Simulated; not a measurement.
# Na4O12, PBE: a self-consistent calculation at fixed positions

Program: an electronic-structure code (development build), plane waves with its own PAW datasets. The cell is strained, with displaced atoms. It was generated, and needn't be a real material.

## Input

Lengths are in Å, energies in eV and positions fractional. Keys for the starting density, mixing and convergence are left out.

```yaml
crystal:
  lattice:
    - [3.510245, 5.767114, 4.848998]
    - [5.220883, -2.914329, 2.487795]
    - [1.737437, 2.930617, -2.464257]
  atoms:
    - { symbol: Na, position: [0.230947, 0.245317, 0.796227] }
    - { symbol: Na, position: [0.273075, 0.7122, 0.238787] }
    - { symbol: Na, position: [0.760663, 0.243499, 0.756805] }
    - { symbol: Na, position: [0.730152, 0.750411, 0.299803] }
    - { symbol: O, position: [0.999103, 0.494528, 0.538901] }
    - { symbol: O, position: [0.004904, 0.970149, 0.995585] }
    - { symbol: O, position: [0.487733, 0.506382, 0.514562] }
    - { symbol: O, position: [0.487746, 0.996028, 0.005479] }
    - { symbol: O, position: [0.076741, 0.054949, 0.71384] }
    - { symbol: O, position: [0.051952, 0.57626, 0.236334] }
    - { symbol: O, position: [0.546168, 0.066825, 0.690838] }
    - { symbol: O, position: [0.555782, 0.55944, 0.210287] }
    - { symbol: O, position: [0.333774, 0.071354, 0.171408] }
    - { symbol: O, position: [0.339507, 0.551099, 0.66922] }
    - { symbol: O, position: [0.817157, 0.029752, 0.147094] }
    - { symbol: O, position: [0.835246, 0.550833, 0.642257] }
kpoints:
  mp_grid: { grid: [3, 3, 5], shift: [0.0, 0.0, 0.0] }
magnetization:
  spin_polarized: false
scf:
  occupations: { method: fermi_dirac }
  lower_state_search: "off"
hamiltonian:
  pseudopotentials: { kind: paw }
  xc: pbe
basis:
  ecutwfc: 420
```

## Result

- Free energy: -12730.5139 eV per cell, -795.6571 eV per atom (its zero depends on the PAW datasets)
- Energy extrapolated to zero smearing: -12730.3398 eV per cell
- Valence electrons: 108
- k-points at the start of the run: 23
- Spin: not polarised

Electrons near each atom are the smooth valence density's integral over a sphere (radii in Å: Na 1.40, O 0.95). The spheres may overlap, only waves up to 11 Å⁻¹ are summed, and the values aren't ionic charges.

| Atom | Electrons |
|---|---|
| Na 1 | 8.59 |
| Na 2 | 8.51 |
| Na 3 | 8.39 |
| Na 4 | 8.56 |
| O 5 | 6.09 |
| O 6 | 5.74 |
| O 7 | 6.55 |
| O 8 | 6.29 |
| O 9 | 5.65 |
| O 10 | 5.63 |
| O 11 | 5.62 |
| O 12 | 5.76 |
| O 13 | 6.25 |
| O 14 | 6.40 |
| O 15 | 5.67 |
| O 16 | 6.08 |

Long-wave Fourier components of the smooth valence density, as the integral over the cell of the density times exp(-iG·r), in electrons:

| h k l | d, Å | Re | Im |
|---|---|---|---|
| 1 0 0 | 7.411 | -1.55 | -1.37 |
| 0 1 0 | 5.956 | -1.16 | 1.47 |
| 1 1 0 | 5.688 | -1.39 | -0.10 |
| 1 0 1 | 4.079 | 0.95 | -0.21 |
| 1 -1 0 | 4.020 | 1.34 | 2.39 |
| 0 0 1 | 3.791 | -0.56 | 1.14 |
| 2 1 0 | 3.778 | -1.76 | -0.02 |
| 0 1 -1 | 3.774 | -6.46 | -7.30 |
| 2 0 0 | 3.705 | -5.32 | 3.87 |
| 1 -1 1 | 3.622 | 2.83 | -1.05 |
| 2 0 1 | 3.389 | -1.01 | 1.40 |
| 1 2 0 | 3.162 | -5.03 | 3.04 |
| 1 1 1 | 3.157 | 4.49 | 1.81 |
| 1 1 -1 | 3.153 | -0.14 | 0.19 |

This state isn't known to be the ground state.
